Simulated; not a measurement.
# Yb2Ir4, PBE: a self-consistent calculation at fixed positions

Program: an electronic-structure code (development build), plane waves with its own PAW datasets. The cell is strained, with displaced atoms. It was generated, and needn't be a real material.

## Input

Lengths are in Å, energies in eV and positions fractional. Keys for the starting density, mixing and convergence are left out.

```yaml
crystal:
  lattice:
    - [-0.064644, 3.729255, 3.841881]
    - [3.497214, -0.027745, 3.804982]
    - [3.343333, 3.538474, 0.126137]
  atoms:
    - { symbol: Yb, position: [0.966218, 0.995878, 0.949018] }
    - { symbol: Yb, position: [0.289543, 0.303969, 0.193624] }
    - { symbol: Ir, position: [0.624198, 0.638326, 0.611289] }
    - { symbol: Ir, position: [0.154699, 0.615948, 0.625443] }
    - { symbol: Ir, position: [0.567027, 0.613066, 0.156256] }
    - { symbol: Ir, position: [0.61461, 0.119366, 0.607476] }
kpoints:
  mp_grid: { grid: [4, 4, 5], shift: [0.5, 0.5, 0.5] }
magnetization:
  spin_polarized: false
scf:
  occupations: { method: fermi_dirac }
  lower_state_search: "off"
hamiltonian:
  pseudopotentials: { kind: paw }
  xc: pbe
basis:
  ecutwfc: 420
```

## Result

- Free energy: -75330.7133 eV per cell, -12555.1189 eV per atom (its zero depends on the PAW datasets)
- Energy extrapolated to zero smearing: -75330.5653 eV per cell
- Valence electrons: 116
- k-points at the start of the run: 40
- Spin: not polarised

Electrons near each atom are the smooth valence density's integral over a sphere (radii in Å: Yb 1.40, Ir 1.40). The spheres may overlap, only waves up to 11 Å⁻¹ are summed, and the values aren't ionic charges.

| Atom | Electrons |
|---|---|
| Yb 1 | 22.46 |
| Yb 2 | 22.57 |
| Ir 3 | 16.58 |
| Ir 4 | 16.73 |
| Ir 5 | 16.84 |
| Ir 6 | 16.54 |

Long-wave Fourier components of the smooth valence density, as its integral over the cell times exp(-iG·r), in electrons:

| h k l | d, Å | Re | Im |
|---|---|---|---|
| 1 0 0 | 4.282 | -9.13 | -2.58 |
| 0 1 0 | 4.235 | -5.27 | 0.11 |
| 1 1 1 | 4.173 | 6.15 | 8.77 |
| 0 0 1 | 3.990 | 3.58 | 2.45 |
| 1 1 0 | 3.757 | 7.10 | 15.7 |
| 1 0 1 | 3.640 | 0.95 | 7.15 |
| 0 1 1 | 3.447 | -0.71 | 5.55 |
| 2 1 1 | 2.675 | 22.8 | 13.7 |
| 1 -1 0 | 2.584 | 29.2 | 9.08 |
| 1 2 1 | 2.574 | 24.5 | 0.70 |
| 0 1 -1 | 2.557 | 25.5 | -16.3 |
| 1 0 -1 | 2.506 | 27.6 | -13.7 |
| 1 1 2 | 2.428 | 22.5 | 12.9 |
| 2 2 1 | 2.272 | 6.96 | -13.5 |

This state isn't known to be the ground state.
